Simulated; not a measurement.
# Ta2HfN3, PBE0: a self-consistent calculation at fixed positions

Program: an electronic-structure code (development build), plane waves with its own PAW datasets. The cell is a crystal's, with a point defect. It was generated, and needn't be a real material.

## Input

Lengths are in Å, energies in eV and positions fractional. Keys for the starting density, mixing and convergence are left out.

```yaml
crystal:
  lattice:
    - [5.327664, -0.017187, 0.032977]
    - [-2.678716, 4.655988, -0.024774]
    - [0.018475, -0.00536, 2.998255]
  atoms:
    - { symbol: Ta, position: [0.337294, 0.678138, 0.499667] }
    - { symbol: Hf, position: [0.659859, 0.340181, 0.49879] }
    - { symbol: Ta, position: [0.997015, 0.018407, 0.021816] }
    - { symbol: "N", position: [0.388064, 0.981443, 0.025884] }
    - { symbol: "N", position: [0.573227, 0.582528, 0.960452] }
    - { symbol: "N", position: [0.036953, 0.409748, 0.993394] }
kpoints:
  mp_grid: { grid: [2, 2, 4], shift: [0, 0, 0] }
magnetization:
  spin_polarized: false
scf:
  occupations: { method: fermi_dirac }
hamiltonian:
  pseudopotentials: { kind: paw }
  xc: pbe0
total_charge: 2
basis:
  ecutwfc: 420
```

## Result

The hybrid ran on the mesh above. Its free energy and density were then corrected to a 4×4×6 mesh, by adding the change that a PBE run showed between the two meshes.

- Free energy: -36775.1324 eV per cell, -6129.1887 eV per atom (its zero depends on the PAW datasets)
- Valence electrons: 65
- k-points at the start of the run: 12
- Spin: not polarised

Electrons near each atom are the smooth valence density's integral over a sphere (radii in Å: Ta 1.40, Hf 1.40, N 1.02). The spheres may overlap, only waves up to 11 Å⁻¹ are summed, and the values aren't ionic charges.

| Atom | Electrons |
|---|---|
| Ta 1 | 11.24 |
| Hf 2 | 23.91 |
| Ta 3 | 10.86 |
| N 4 | 4.97 |
| N 5 | 4.98 |
| N 6 | 5.02 |

Long-wave Fourier components of the smooth valence density, as its integral over the cell times exp(-iG·r), in electrons:

| h k l | d, Å | Re | Im |
|---|---|---|---|
| 0 1 0 | 4.647 | -9.40 | -10.4 |
| 1 -1 0 | 4.635 | -7.14 | -9.28 |
| 1 0 0 | 4.609 | -9.92 | 8.43 |
| 0 0 1 | 2.998 | -7.24 | -0.56 |
| 1 -2 0 | 2.686 | 22.1 | -2.13 |
| 1 1 0 | 2.671 | 23.8 | -7.01 |
| 2 -1 0 | 2.664 | 23.3 | 10.0 |
| 1 -1 1 | 2.532 | 12.2 | 11.3 |
| 1 0 1 | 2.523 | 13.4 | -10.5 |
| 0 1 -1 | 2.523 | 13.6 | 9.64 |
| 0 1 1 | 2.515 | 12.8 | 5.97 |
| 1 -1 -1 | 2.503 | 12.8 | 10.3 |
| 1 0 -1 | 2.503 | 14.3 | -8.94 |
| 0 2 0 | 2.324 | 0.69 | 9.02 |

This state isn't known to be the ground state.
